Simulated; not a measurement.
# Sn4As8Zn4, PBEsol: a self-consistent calculation at fixed positions

Program: an electronic-structure code (development build), plane waves with its own PAW datasets. The cell is a slab in vacuum. It was generated, and needn't be a real material.

## Input

Lengths are in Å, energies in eV and positions fractional. Keys for the starting density, mixing and convergence are left out.

```yaml
crystal:
  lattice:
    - [5.919982, 0.0, 0.0]
    - [-0.148093, 5.774108, 0.0]
    - [0.0, 0.0, 27.56651697]
  atoms:
    - { symbol: Sn, position: [0.585254, 0.581088, 0.31273211] }
    - { symbol: Sn, position: [0.995072, 0.081856, 0.52318395] }
    - { symbol: Sn, position: [0.534914, 0.052572, 0.41814641] }
    - { symbol: Sn, position: [0.019666, 0.634197, 0.63044534] }
    - { symbol: As, position: [0.787426, 0.816432, 0.47171996] }
    - { symbol: As, position: [0.215114, 0.343115, 0.68057375] }
    - { symbol: As, position: [0.788361, 0.347425, 0.37504162] }
    - { symbol: As, position: [0.289752, 0.852084, 0.5793193] }
    - { symbol: As, position: [0.271619, 0.351667, 0.46361757] }
    - { symbol: As, position: [0.735049, 0.816139, 0.69165492] }
    - { symbol: As, position: [0.310913, 0.800617, 0.3636345] }
    - { symbol: As, position: [0.758569, 0.318597, 0.57362703] }
    - { symbol: Zn, position: [0.050539, 0.066383, 0.30834509] }
    - { symbol: Zn, position: [0.490174, 0.569146, 0.52004643] }
    - { symbol: Zn, position: [0.036425, 0.586925, 0.41606296] }
    - { symbol: Zn, position: [0.510306, 0.08092, 0.6317527] }
kpoints:
  mp_grid: { grid: [3, 3, 1], shift: [0.5, 0.0, 0.0] }
magnetization:
  spin_polarized: false
scf:
  occupations: { method: methfessel_paxton, width: 0.2812 }
  lower_state_search: "off"
hamiltonian:
  pseudopotentials: { kind: paw }
  xc: pbesol
efield:
  axis: 3
  dipole_correction: true
  amplitude: 0.196
basis:
  ecutwfc: 420
```

## Result

- Free energy: -75420.9165 eV per cell, -4713.8073 eV per atom (its zero depends on the PAW datasets)
- Energy extrapolated to zero smearing: -75420.8965 eV per cell
- Valence electrons: 224
- k-points at the start of the run: 5
- Spin: not polarised

Electrons near each atom are the smooth valence density's integral over a sphere (radii in Å: Sn 1.40, As 1.40, Zn 1.40). The spheres may overlap, only waves up to 11 Å⁻¹ are summed, and the values aren't ionic charges.

| Atom | Electrons |
|---|---|
| Sn 1 | 12.26 |
| Sn 2 | 12.44 |
| Sn 3 | 12.43 |
| Sn 4 | 12.40 |
| As 5 | 14.25 |
| As 6 | 13.76 |
| As 7 | 14.21 |
| As 8 | 14.17 |
| As 9 | 14.13 |
| As 10 | 13.70 |
| As 11 | 14.22 |
| As 12 | 14.10 |
| Zn 13 | 10.84 |
| Zn 14 | 11.26 |
| Zn 15 | 11.52 |
| Zn 16 | 11.27 |

Long-wave Fourier components of the smooth valence density, as its integral over the cell times exp(-iG·r), in electrons:

| h k l | d, Å | Re | Im |
|---|---|---|---|
| 0 0 1 | 27.567 | -163 | -0.99 |
| 0 0 2 | 13.783 | 38.2 | 2.96 |
| 0 0 3 | 9.189 | 40.2 | -5.36 |
| 0 0 4 | 6.892 | -32.0 | 5.87 |
| 1 0 0 | 5.918 | -0.44 | 2.83 |
| 1 0 1 | 5.786 | 2.50 | 1.66 |
| 1 0 -1 | 5.786 | -1.16 | -4.08 |
| 0 1 0 | 5.774 | -2.20 | 8.27 |
| 0 1 1 | 5.652 | 2.05 | 0.08 |
| 0 1 -1 | 5.652 | 1.00 | -7.37 |
| 0 0 5 | 5.513 | -9.54 | -2.75 |
| 1 0 2 | 5.438 | -3.98 | -3.48 |
| 1 0 -2 | 5.438 | 2.95 | 2.76 |
| 0 1 2 | 5.326 | -1.77 | -11.1 |

This state isn't known to be the ground state.
